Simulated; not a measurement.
# PbMnO3, r2SCAN: a self-consistent calculation at fixed positions

Program: an electronic-structure code (development build), plane waves with its own PAW datasets. The cell is a known structure type with other elements put in, at an estimated volume. It was generated, and needn't be a real material.

## Input

Lengths are in Å, energies in eV and positions fractional. Keys for the starting density, mixing and convergence are left out.

```yaml
crystal:
  lattice:
    - [3.91454718, 0.0, 0.0]
    - [0.0, 3.91454718, 0.0]
    - [0.0, 0.0, 3.91454718]
  atoms:
    - { symbol: Pb, position: [0.0, 0.0, 0.0] }
    - { symbol: Mn, position: [0.5, 0.5, 0.5] }
    - { symbol: O, position: [0.5, 0.5, 0.0] }
    - { symbol: O, position: [0.5, 0.0, 0.5] }
    - { symbol: O, position: [0.0, 0.5, 0.5] }
kpoints:
  mp_grid: { grid: [5, 5, 5], shift: [0.0, 0.0, 0.0] }
magnetization:
  spin_polarized: false
scf:
  occupations: { method: fermi_dirac }
  lower_state_search: "off"
hamiltonian:
  pseudopotentials: { kind: paw }
  xc: r2scan
basis:
  ecutwfc: 500
```

## Result

- Free energy: -17529.0498 eV per cell, -3505.8100 eV per atom (its zero depends on the PAW datasets)
- Energy extrapolated to zero smearing: -17528.9531 eV per cell
- Valence electrons: 47
- k-points at the start of the run: 10
- Spin: not polarised

Electrons near each atom are the smooth valence density's integral over a sphere (radii in Å: Pb 1.40, Mn 1.40, O 0.95). The spheres may overlap, only waves up to 11 Å⁻¹ are summed, and the values aren't ionic charges.

| Atom | Electrons |
|---|---|
| Pb 1 | 11.74 |
| Mn 2 | 15.32 |
| O 3 | 5.65 |
| O 4 | 5.65 |
| O 5 | 5.65 |

Long-wave Fourier components of the smooth valence density, as its integral over the cell times exp(-iG·r), in electrons:

| h k l | d, Å | Re | Im |
|---|---|---|---|
| 0 0 1 | 3.914 | -7.48 | 0.00 |
| 0 1 0 | 3.914 | -7.48 | 0.00 |
| 1 0 0 | 3.914 | -7.48 | 0.00 |
| 0 1 1 | 2.768 | 12.3 | 0.00 |
| 0 1 -1 | 2.768 | 12.3 | 0.00 |
| 1 0 1 | 2.768 | 12.3 | 0.00 |
| 1 0 -1 | 2.768 | 12.3 | 0.00 |
| 1 1 0 | 2.768 | 12.3 | 0.00 |
| 1 -1 0 | 2.768 | 12.3 | 0.00 |
| 1 1 1 | 2.260 | 7.47 | 0.00 |
| 1 1 -1 | 2.260 | 7.47 | 0.00 |
| 1 -1 1 | 2.260 | 7.47 | 0.00 |
| 1 -1 -1 | 2.260 | 7.47 | 0.00 |
| 0 0 2 | 1.957 | 20.1 | 0.00 |

This state isn't known to be the ground state.
